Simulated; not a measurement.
# Tl4Mo2O8, r2SCAN: a self-consistent calculation at fixed positions

Program: an electronic-structure code (development build), plane waves with its own PAW datasets. The cell is strained, with displaced atoms. It was generated, and needn't be a real material.

## Input

Lengths are in Å, energies in eV and positions fractional. Keys for the starting density, mixing and convergence are left out.

```yaml
crystal:
  lattice:
    - [5.310313, 3.224129, -0.000182]
    - [5.311946, -3.226817, 0.000421]
    - [0.147927, 0.000717, -8.077477]
  atoms:
    - { symbol: Tl, position: [0.994234, 0.022204, 0.989244] }
    - { symbol: Tl, position: [0.049161, 0.939138, 0.509533] }
    - { symbol: Tl, position: [0.329245, 0.319912, 0.835257] }
    - { symbol: Tl, position: [0.671742, 0.664812, 0.174187] }
    - { symbol: Mo, position: [0.687255, 0.646245, 0.686896] }
    - { symbol: Mo, position: [0.353366, 0.311182, 0.305614] }
    - { symbol: O, position: [0.623914, 0.751741, 0.489875] }
    - { symbol: O, position: [0.273258, 0.36469, 0.512886] }
    - { symbol: O, position: [0.782898, 0.337744, 0.710593] }
    - { symbol: O, position: [0.666243, 0.210775, 0.274205] }
    - { symbol: O, position: [0.901449, 0.711516, 0.779083] }
    - { symbol: O, position: [0.272728, 0.120893, 0.210259] }
    - { symbol: O, position: [0.394659, 0.756728, 0.803836] }
    - { symbol: O, position: [0.236426, 0.609821, 0.194411] }
kpoints:
  mp_grid: { grid: [3, 3, 3], shift: [0.5, 0.5, 0.5] }
magnetization:
  spin_polarized: false
scf:
  occupations: { method: methfessel_paxton, width: 0.0126 }
  lower_state_search: "off"
hamiltonian:
  pseudopotentials: { kind: paw }
  xc: r2scan
basis:
  ecutwfc: 500
```

## Result

- Free energy: -60319.9141 eV per cell, -4308.5653 eV per atom (its zero depends on the PAW datasets)
- Energy extrapolated to zero smearing: -60319.9141 eV per cell
- Valence electrons: 128
- k-points at the start of the run: 14
- Spin: not polarised

Electrons near each atom are the smooth valence density's integral over a sphere (radii in Å: Tl 1.40, Mo 1.40, O 0.95). The spheres may overlap, only waves up to 11 Å⁻¹ are summed, and the values aren't ionic charges.

| Atom | Electrons |
|---|---|
| Tl 1 | 11.12 |
| Tl 2 | 11.10 |
| Tl 3 | 11.11 |
| Tl 4 | 11.11 |
| Mo 5 | 14.64 |
| Mo 6 | 14.61 |
| O 7 | 5.82 |
| O 8 | 5.77 |
| O 9 | 5.76 |
| O 10 | 5.73 |
| O 11 | 5.77 |
| O 12 | 5.84 |
| O 13 | 5.65 |
| O 14 | 5.63 |

Long-wave Fourier components of the smooth valence density, as its integral over the cell times exp(-iG·r), in electrons:

| h k l | d, Å | Re | Im |
|---|---|---|---|
| 0 0 1 | 8.078 | -5.32 | 1.02 |
| 0 1 0 | 5.515 | -7.26 | 2.46 |
| 1 0 0 | 5.512 | -7.21 | -4.00 |
| 1 1 0 | 5.310 | -3.61 | -0.23 |
| 0 1 1 | 4.574 | -9.12 | -7.18 |
| 1 0 1 | 4.574 | -7.76 | 5.81 |
| 0 1 -1 | 4.535 | 15.8 | 3.53 |
| 1 0 -1 | 4.533 | 15.3 | -10.1 |
| 1 1 1 | 4.475 | 15.6 | -0.21 |
| 1 1 -1 | 4.401 | -6.35 | -2.16 |
| 0 0 2 | 4.039 | -22.4 | -1.79 |
| 0 1 2 | 3.273 | 37.9 | 8.74 |
| 1 0 2 | 3.273 | 37.1 | -8.37 |
| 0 1 -2 | 3.244 | 7.29 | -0.48 |

This state isn't known to be the ground state.
